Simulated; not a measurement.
# Al4H12, PBE: a self-consistent calculation at fixed positions

Program: an electronic-structure code (development build), plane waves with its own PAW datasets. The cell is strained, with displaced atoms. It was generated, and needn't be a real material.

## Input

Lengths are in Å, energies in eV and positions fractional. Keys for the starting density, mixing and convergence are left out.

```yaml
crystal:
  lattice:
    - [4.111627, 2.403835, -3.660347]
    - [-2.052182, 3.560967, -0.025065]
    - [2.067487, 1.170163, 3.652836]
  atoms:
    - { symbol: Al, position: [0.993706, 0.017874, 0.00622] }
    - { symbol: Al, position: [0.497942, 0.485523, 0.554703] }
    - { symbol: Al, position: [0.981923, 0.450956, 0.517715] }
    - { symbol: Al, position: [0.513951, 0.02444, 0.034496] }
    - { symbol: H, position: [0.08577, 0.650141, 0.757177] }
    - { symbol: H, position: [0.545369, 0.151452, 0.283807] }
    - { symbol: H, position: [0.223072, 0.124953, 0.034159] }
    - { symbol: H, position: [0.764626, 0.687356, 0.551262] }
    - { symbol: H, position: [0.467196, 0.66092, 0.189279] }
    - { symbol: H, position: [0.945842, 0.20503, 0.672856] }
    - { symbol: H, position: [0.436526, 0.802292, 0.694075] }
    - { symbol: H, position: [0.932407, 0.321344, 0.165809] }
    - { symbol: H, position: [0.267979, 0.306991, 0.500112] }
    - { symbol: H, position: [0.740165, 0.881732, 0.034855] }
    - { symbol: H, position: [0.074549, 0.829977, 0.307492] }
    - { symbol: H, position: [0.600063, 0.325436, 0.811164] }
kpoints:
  mp_grid: { grid: [3, 5, 4], shift: [0.5, 0.5, 0.0] }
magnetization:
  spin_polarized: false
scf:
  occupations: { method: fermi_dirac }
  lower_state_search: "off"
hamiltonian:
  pseudopotentials: { kind: paw }
  xc: pbe
basis:
  ecutwfc: 420
```

## Result

- Free energy: -2333.3975 eV per cell, -145.8373 eV per atom (its zero depends on the PAW datasets)
- Energy extrapolated to zero smearing: -2333.3975 eV per cell
- Valence electrons: 24
- k-points at the start of the run: 31
- Spin: not polarised

Electrons near each atom are the smooth valence density's integral over a sphere (radii in Å: Al 1.40, H 0.66). The spheres may overlap, only waves up to 11 Å⁻¹ are summed, and the values aren't ionic charges.

| Atom | Electrons |
|---|---|
| Al 1 | 3.12 |
| Al 2 | 3.06 |
| Al 3 | 3.31 |
| Al 4 | 3.27 |
| H 5 | 0.80 |
| H 6 | 0.92 |
| H 7 | 0.82 |
| H 8 | 0.74 |
| H 9 | 0.76 |
| H 10 | 0.92 |
| H 11 | 0.81 |
| H 12 | 0.84 |
| H 13 | 0.77 |
| H 14 | 0.84 |
| H 15 | 0.75 |
| H 16 | 0.85 |

Long-wave Fourier components of the smooth valence density, as its integral over the cell times exp(-iG·r), in electrons:

| h k l | d, Å | Re | Im |
|---|---|---|---|
| 1 0 0 | 5.988 | 0.02 | 0.45 |
| 0 0 1 | 4.344 | -0.03 | 0.13 |
| 0 1 0 | 4.110 | 0.36 | -0.81 |
| 1 0 -1 | 3.655 | -0.05 | 0.16 |
| 1 1 0 | 3.401 | -0.36 | -0.54 |
| 1 0 1 | 3.392 | -0.40 | 0.66 |
| 1 -1 0 | 3.376 | 0.26 | 0.44 |
| 0 1 -1 | 2.998 | 2.85 | 1.00 |
| 2 0 0 | 2.994 | 3.04 | -0.56 |
| 0 1 1 | 2.973 | 2.39 | -1.53 |
| 1 1 -1 | 2.748 | 0.17 | -0.47 |
| 1 -1 -1 | 2.715 | -0.05 | 0.77 |
| 1 -1 1 | 2.619 | -0.39 | -0.05 |
| 1 1 1 | 2.613 | 0.68 | -0.04 |

This state isn't known to be the ground state.
